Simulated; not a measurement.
# Cs2FeF6Na, LDA +U: a self-consistent calculation at fixed positions

Program: an electronic-structure code (development build), plane waves with its own PAW datasets. The cell is strained, with displaced atoms. It was generated, and needn't be a real material.

## Input

Lengths are in Å, energies in eV and positions fractional. Keys for the starting density, mixing and convergence are left out.

```yaml
crystal:
  lattice:
    - [-0.012786, 4.347684, 4.336359]
    - [4.386841, -0.031847, 4.35542]
    - [4.353337, 4.333241, 0.001658]
  atoms:
    - { symbol: Cs, position: [0.215159, 0.274304, 0.26119] }
    - { symbol: Cs, position: [0.739237, 0.764775, 0.750129] }
    - { symbol: Fe, position: [0.026372, 0.010072, 0.962095], spin: 4.0 }
    - { symbol: F, position: [0.781998, 0.208801, 0.231473] }
    - { symbol: F, position: [0.236094, 0.777699, 0.22791] }
    - { symbol: F, position: [0.239907, 0.787371, 0.7845] }
    - { symbol: F, position: [0.761282, 0.189495, 0.798562] }
    - { symbol: F, position: [0.197632, 0.201591, 0.785788] }
    - { symbol: F, position: [0.777244, 0.762086, 0.249827] }
    - { symbol: Na, position: [0.497459, 0.507747, 0.491129] }
kpoints:
  mp_grid: { grid: [4, 4, 4], shift: [0.5, 0.5, 0.0] }
magnetization:
  spin_polarized: true
scf:
  occupations: { method: gaussian, width: 0.0596 }
hamiltonian:
  pseudopotentials: { kind: paw }
  xc: lda
  hubbard:
    projectors: all-electron-ortho-atomic
    sites:
      - { species: Fe, l: d, u_eff: 5.82 }
      - { species: F, l: p, u_eff: 0.0 }
    v: [{ species: [Fe, F], l: [d, p], v: 0.69, r_cut: 1.894 }]
basis:
  ecutwfc: 420
```

## Result

- Free energy: -21664.6111 eV per cell, -2166.4611 eV per atom (its zero depends on the PAW datasets)
- Energy extrapolated to zero smearing: -21664.6111 eV per cell
- Valence electrons: 85
- k-points at the start of the run: 32
- Spin: collinear
- Total spin moment of the cell: about 5.0 μB

Electrons near each atom are the smooth valence density's integral over a sphere (radii in Å: Cs 1.40, Fe 1.40, F 0.96, Na 1.40). The spheres may overlap, only waves up to 11 Å⁻¹ are summed, and the values aren't ionic charges. The spin moments are the program's own, from other spheres that don't overlap.

| Atom | Electrons | Spin moment, μB |
|---|---|---|
| Cs 1 | 6.69 | 0.00 |
| Cs 2 | 6.70 | 0.00 |
| Fe 3 | 17.30 | 3.51 |
| F 4 | 6.67 | 0.06 |
| F 5 | 6.68 | 0.06 |
| F 6 | 6.75 | 0.13 |
| F 7 | 6.70 | 0.09 |
| F 8 | 6.90 | 0.18 |
| F 9 | 6.67 | 0.04 |
| Na 10 | 8.28 | 0.00 |

Long-wave Fourier components of the smooth valence density, as the integral over the cell of the density times exp(-iG·r), in electrons:

| h k l | d, Å | Re | Im |
|---|---|---|---|
| 0 1 0 | 5.066 | 14.6 | 0.37 |
| 1 0 0 | 5.037 | 12.4 | -1.89 |
| 1 1 1 | 5.017 | 13.7 | -0.06 |
| 0 0 1 | 5.015 | 11.5 | 1.99 |
| 0 1 1 | 4.376 | 23.8 | 4.65 |
| 1 0 1 | 4.356 | 23.1 | -0.64 |
| 1 1 0 | 4.345 | 23.5 | -4.93 |
| 1 -1 0 | 3.104 | 14.4 | 2.39 |
| 1 2 1 | 3.091 | 15.8 | -1.21 |
| 0 1 -1 | 3.082 | 14.8 | -8.12 |
| 1 0 -1 | 3.076 | 13.3 | -4.36 |
| 1 1 2 | 3.071 | 13.9 | 4.79 |
| 2 1 1 | 3.070 | 14.5 | -4.51 |
| 0 2 1 | 2.648 | 4.06 | 2.23 |

This state isn't known to be the ground state.
